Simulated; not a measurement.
# Bi2PrBrO4Tm2As4Cu2, r2SCAN: a self-consistent calculation at fixed positions

Program: an electronic-structure code (development build), plane waves with its own PAW datasets. The cell is a stack of two films. It was generated, and needn't be a real material.

## Input

Lengths are in Å, energies in eV and positions fractional. Keys for the starting density, mixing and convergence are left out.

```yaml
crystal:
  lattice:
    - [9.821598, 0.016642, -0.074427]
    - [-0.006568, -3.802622, -0.024971]
    - [-0.062104, 0.052793, 8.177049]
  atoms:
    - { symbol: Bi, position: [0.698329, 0.256722, 0.324924] }
    - { symbol: Bi, position: [0.250492, 0.255345, 0.35875] }
    - { symbol: Pr, position: [0.962037, 0.702453, 0.132232] }
    - { symbol: Br, position: [0.480242, 0.756632, 0.116578] }
    - { symbol: O, position: [0.815735, 0.746456, 0.317165] }
    - { symbol: O, position: [0.801309, 0.231233, 0.117984] }
    - { symbol: O, position: [0.123537, 0.754714, 0.352593] }
    - { symbol: O, position: [0.141411, 0.291713, 0.126243] }
    - { symbol: Tm, position: [0.445745, 0.678264, 0.771643] }
    - { symbol: Tm, position: [0.993441, 0.163565, 0.779505] }
    - { symbol: As, position: [0.160692, 0.610457, 0.676053] }
    - { symbol: As, position: [0.253474, 0.15243, 0.881499] }
    - { symbol: As, position: [0.482405, 0.119172, 0.535792] }
    - { symbol: As, position: [0.819017, 0.685091, 0.591658] }
    - { symbol: Cu, position: [0.730636, 0.638718, 0.899514] }
    - { symbol: Cu, position: [0.668039, 0.194053, 0.685397] }
kpoints:
  mp_grid: { grid: [2, 5, 3], shift: [0.0, 0.0, 0.0] }
magnetization:
  spin_polarized: false
scf:
  occupations: { method: fermi_dirac }
  lower_state_search: standard
hamiltonian:
  pseudopotentials: { kind: paw }
  xc: r2scan
basis:
  ecutwfc: 500
```

## Result

- Free energy: -95402.8373 eV per cell, -5962.6773 eV per atom (its zero depends on the PAW datasets)
- Energy extrapolated to zero smearing: -95402.3990 eV per cell
- Valence electrons: 218
- k-points at the start of the run: 16
- Spin: not polarised

Electrons near each atom are the smooth valence density's integral over a sphere (radii in Å: Bi 1.40, Pr 1.40, Br 1.40, O 0.95, Tm 1.40, As 1.40, Cu 1.40). The spheres may overlap, only waves up to 11 Å⁻¹ are summed, and the values aren't ionic charges.

| Atom | Electrons |
|---|---|
| Bi 1 | 12.95 |
| Bi 2 | 12.74 |
| Pr 3 | 10.52 |
| Br 4 | 6.10 |
| O 5 | 5.78 |
| O 6 | 5.73 |
| O 7 | 5.63 |
| O 8 | 5.62 |
| Tm 9 | 21.03 |
| Tm 10 | 21.10 |
| As 11 | 14.20 |
| As 12 | 14.07 |
| As 13 | 14.43 |
| As 14 | 14.09 |
| Cu 15 | 18.27 |
| Cu 16 | 18.85 |

Long-wave Fourier components of the smooth valence density, as its integral over the cell times exp(-iG·r), in electrons:

| h k l | d, Å | Re | Im |
|---|---|---|---|
| 1 0 0 | 9.821 | 1.60 | 16.4 |
| 0 0 1 | 8.176 | -7.07 | 50.1 |
| 1 0 -1 | 6.331 | 14.0 | 9.58 |
| 1 0 1 | 6.237 | 11.3 | -12.5 |
| 2 0 0 | 4.910 | -21.1 | -8.19 |
| 2 0 -1 | 4.238 | -1.50 | -8.95 |
| 2 0 1 | 4.181 | 1.79 | 20.1 |
| 0 0 2 | 4.088 | -44.4 | 5.71 |
| 0 1 0 | 3.802 | -5.12 | -9.30 |
| 1 0 -2 | 3.795 | -22.4 | 7.25 |
| 1 0 2 | 3.754 | 3.67 | -1.16 |
| 1 -1 0 | 3.550 | 5.28 | -4.71 |
| 1 1 0 | 3.542 | -10.8 | -6.62 |
| 0 1 -1 | 3.465 | -2.04 | 9.88 |

This state isn't known to be the ground state.
